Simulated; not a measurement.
# TbCl4, r2SCAN: a self-consistent calculation at fixed positions

Program: an electronic-structure code (development build), plane waves with its own PAW datasets. The system is an isolated atom, molecule or cluster in a periodic box.

## Input

Lengths are in Å, energies in eV and positions fractional. Keys for the starting density, mixing and convergence are left out.

```yaml
crystal:
  lattice:
    - [11.340048, 0.0, 0.0]
    - [0.0, 11.340048, 0.0]
    - [0.0, 0.0, 11.340048]
  atoms:
    - { symbol: Tb, position: [0.5, 0.5, 0.5], spin: 6 }
    - { symbol: Cl, position: [0.642363659, 0.642363659, 0.642363659] }
    - { symbol: Cl, position: [0.642363659, 0.357636341, 0.357636341] }
    - { symbol: Cl, position: [0.357636341, 0.642363659, 0.357636341] }
    - { symbol: Cl, position: [0.357636341, 0.357636341, 0.642363659] }
kpoints:
  mp_grid: { grid: [1, 1, 1], shift: [0.0, 0.0, 0.0] }
magnetization:
  spin_polarized: true
scf:
  occupations: { method: fermi_dirac }
hamiltonian:
  pseudopotentials: { kind: paw }
  xc: r2scan
basis:
  ecutwfc: 500
```

## Result

- Free energy: -14297.7115 eV per cell, -2859.5423 eV per atom (its zero depends on the PAW datasets)
- Energy extrapolated to zero smearing: -14297.5942 eV per cell
- Valence electrons: 47
- k-points at the start of the run: 1 (the crystal's symmetry wasn't imposed)
- Spin: collinear
- Total spin moment of the cell: about 6.9 μB

Electrons near each atom are the smooth valence density's integral over a sphere (radii in Å: Tb 1.40, Cl 1.28). The spheres may overlap, only waves up to 11 Å⁻¹ are summed, and the values aren't ionic charges. The spin moments are the program's own, from other spheres that don't overlap.

| Atom | Electrons | Spin moment, μB |
|---|---|---|
| Tb 1 | 16.35 | 6.04 |
| Cl 2 | 6.08 | 0.17 |
| Cl 3 | 6.08 | 0.17 |
| Cl 4 | 6.08 | 0.17 |
| Cl 5 | 6.08 | 0.17 |

Long-wave Fourier components of the smooth valence density, as its integral over the cell times exp(-iG·r), in electrons:

| h k l | d, Å | Re | Im |
|---|---|---|---|
| 0 0 1 | 11.340 | -34.6 | 0.00 |
| 0 1 0 | 11.340 | -34.6 | 0.00 |
| 1 0 0 | 11.340 | -34.6 | 0.00 |
| 0 1 1 | 8.019 | 26.9 | 0.00 |
| 0 1 -1 | 8.019 | 26.9 | 0.00 |
| 1 0 1 | 8.019 | 26.9 | 0.00 |
| 1 0 -1 | 8.019 | 26.9 | 0.00 |
| 1 1 0 | 8.019 | 26.9 | 0.00 |
| 1 -1 0 | 8.019 | 26.9 | 0.00 |
| 1 1 1 | 6.547 | -22.1 | -11.7 |
| 1 1 -1 | 6.547 | -22.1 | 11.7 |
| 1 -1 1 | 6.547 | -22.1 | 11.7 |
| 1 -1 -1 | 6.547 | -22.1 | -11.7 |
| 0 0 2 | 5.670 | 10.5 | 0.00 |

This state isn't known to be the ground state.
